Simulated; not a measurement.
# O3LaV, PBE +U with spin-orbit coupling: a self-consistent calculation at fixed positions

Program: an electronic-structure code (development build), plane waves with its own PAW datasets. The cell matches entry 4124856 of the Crystallography Open Database, at 0.984 times its volume per atom.

## Input

Lengths are in Å, energies in eV and positions fractional. Keys for the starting density, mixing and convergence are left out.

```yaml
crystal:
  lattice:
    - [3.889489, 0.0, 0.0]
    - [0.0, 3.889489, 0.0]
    - [0.0, 0.0, 3.889489]
  atoms:
    - { symbol: O, position: [0.5, 0.5, 0.0] }
    - { symbol: O, position: [0.0, 0.5, 0.5] }
    - { symbol: O, position: [0.5, 0.0, 0.5] }
    - { symbol: La, position: [0.0, 0.0, 0.0] }
    - { symbol: V, position: [0.5, 0.5, 0.5], spin: 2, spin_axis: [0.0, 0.0, 1.0] }
kpoints:
  mp_grid: { grid: [5, 5, 5], shift: [0.0, 0.0, 0.0] }
magnetization:
  noncollinear: true
  spin_orbit: true
scf:
  occupations: { method: fermi_dirac }
hamiltonian:
  pseudopotentials: { kind: paw_fr }
  xc: pbe
  hubbard:
    projectors: all-electron-ortho-atomic
    sites: [{ species: V, l: d, u_eff: 5.19 }]
basis:
  ecutwfc: 420
```

## Result

- Free energy: -10873.5040 eV per cell, -2174.7008 eV per atom (its zero depends on the PAW datasets)
- Energy extrapolated to zero smearing: -10873.5039 eV per cell
- Valence electrons: 42
- k-points at the start of the run: 125 (the crystal's symmetry wasn't imposed)
- Spin: spinor wavefunctions
- Total spin moment of the cell: about (0.0, 0.0, 2.0) μB

Electrons near each atom are the smooth valence density's integral over a sphere (radii in Å: O 0.95, La 1.40, V 1.40). The spheres may overlap, only waves up to 11 Å⁻¹ are summed, and the values aren't ionic charges. The spin moments are the program's own, under a smooth weight round each atom that overlaps its neighbours', so an atom can show some of a neighbour's spin and they needn't add up to the total.

| Atom | Electrons | Spin moment (x, y, z), μB |
|---|---|---|
| O 1 | 5.78 | 0.00, 0.00, 0.17 |
| O 2 | 5.77 | 0.00, 0.00, 0.22 |
| O 3 | 5.77 | 0.00, 0.00, 0.22 |
| La 4 | 8.11 | 0.00, 0.00, 0.03 |
| V 5 | 13.36 | 0.00, 0.00, 1.65 |

Eigenvalues of the Hubbard occupation matrices (spin and orbital together):

- V 5 3d: 0.08 0.08 0.09 0.12 0.22 0.22 0.24 0.25 0.98 0.98

Long-wave Fourier components of the smooth valence density, as the integral over the cell of the density times exp(-iG·r), in electrons:

| h k l | d, Å | Re | Im |
|---|---|---|---|
| 0 0 1 | 3.889 | -9.08 | 0.00 |
| 0 1 0 | 3.889 | -9.02 | 0.00 |
| 1 0 0 | 3.889 | -9.02 | 0.00 |
| 0 1 1 | 2.750 | 6.90 | 0.00 |
| 0 1 -1 | 2.750 | 6.90 | 0.00 |
| 1 0 1 | 2.750 | 6.90 | 0.00 |
| 1 0 -1 | 2.750 | 6.90 | 0.00 |
| 1 1 0 | 2.750 | 6.79 | 0.00 |
| 1 -1 0 | 2.750 | 6.96 | 0.00 |
| 1 1 1 | 2.246 | 6.28 | 0.00 |
| 1 1 -1 | 2.246 | 6.28 | 0.00 |
| 1 -1 1 | 2.246 | 6.21 | 0.00 |
| 1 -1 -1 | 2.246 | 6.21 | 0.00 |
| 0 0 2 | 1.945 | 15.7 | 0.00 |

A later search on this cell and these settings reached a state 3.7 meV per atom lower, so the state above isn't the ground state.
